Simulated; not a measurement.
# Hg2SeCl6, BLYP: a self-consistent calculation at fixed positions

Program: an electronic-structure code (development build), plane waves with its own PAW datasets. The cell is a crystal's, with a point defect. It was generated, and needn't be a real material.

## Input

Lengths are in Å, energies in eV and positions fractional. Keys for the starting density, mixing and convergence are left out.

```yaml
crystal:
  lattice:
    - [-0.088264, 4.973416, 4.874127]
    - [4.868335, -0.069997, 4.855859]
    - [4.969421, 5.056235, -0.171083]
  atoms:
    - { symbol: Hg, position: [0.250987, 0.256401, 0.237798] }
    - { symbol: Hg, position: [0.73829, 0.755, 0.749368] }
    - { symbol: Se, position: [0.999103, 0.993701, 0.006039] }
    - { symbol: Cl, position: [0.758146, 0.240667, 0.248142] }
    - { symbol: Cl, position: [0.239644, 0.755903, 0.238849] }
    - { symbol: Cl, position: [0.231152, 0.766622, 0.766333] }
    - { symbol: Cl, position: [0.753153, 0.231617, 0.770948] }
    - { symbol: Cl, position: [0.257491, 0.232525, 0.763187] }
    - { symbol: Cl, position: [0.752505, 0.774626, 0.234132] }
kpoints:
  mp_grid: { grid: [3, 3, 3], shift: [0.0, 0.0, 0.0] }
magnetization:
  spin_polarized: false
scf:
  occupations: { method: fermi_dirac }
  lower_state_search: "off"
hamiltonian:
  pseudopotentials: { kind: paw }
  xc: blyp
total_charge: -2
basis:
  ecutwfc: 420
```

## Result

- Free energy: -39661.7699 eV per cell, -4406.8633 eV per atom (its zero depends on the PAW datasets)
- Energy extrapolated to zero smearing: -39661.7692 eV per cell
- Valence electrons: 100
- k-points at the start of the run: 14
- Spin: not polarised

Electrons near each atom are the smooth valence density's integral over a sphere (radii in Å: Hg 1.40, Se 1.40, Cl 1.28). The spheres may overlap, only waves up to 11 Å⁻¹ are summed, and the values aren't ionic charges.

| Atom | Electrons |
|---|---|
| Hg 1 | 18.59 |
| Hg 2 | 18.59 |
| Se 3 | 15.00 |
| Cl 4 | 6.23 |
| Cl 5 | 6.23 |
| Cl 6 | 6.25 |
| Cl 7 | 6.22 |
| Cl 8 | 6.22 |
| Cl 9 | 6.25 |

Long-wave Fourier components of the smooth valence density, as its integral over the cell times exp(-iG·r), in electrons:

| h k l | d, Å | Re | Im |
|---|---|---|---|
| 0 0 1 | 5.896 | 18.2 | -0.51 |
| 1 0 0 | 5.768 | 13.9 | 0.08 |
| 0 1 0 | 5.736 | 17.1 | 0.42 |
| 1 1 1 | 5.630 | 15.8 | 0.02 |
| 1 0 1 | 5.048 | -9.09 | -3.19 |
| 0 1 1 | 4.960 | -9.05 | 0.56 |
| 1 1 0 | 4.946 | -9.10 | 2.04 |
| 0 1 -1 | 3.588 | 31.8 | -1.39 |
| 1 0 -1 | 3.571 | 31.5 | 0.45 |
| 1 1 2 | 3.541 | 31.4 | 2.23 |
| 1 -1 0 | 3.535 | 31.3 | 1.14 |
| 2 1 1 | 3.480 | 31.0 | 2.35 |
| 1 2 1 | 3.438 | 31.1 | 2.22 |
| 1 0 2 | 3.072 | 9.83 | -0.81 |

This state isn't known to be the ground state.
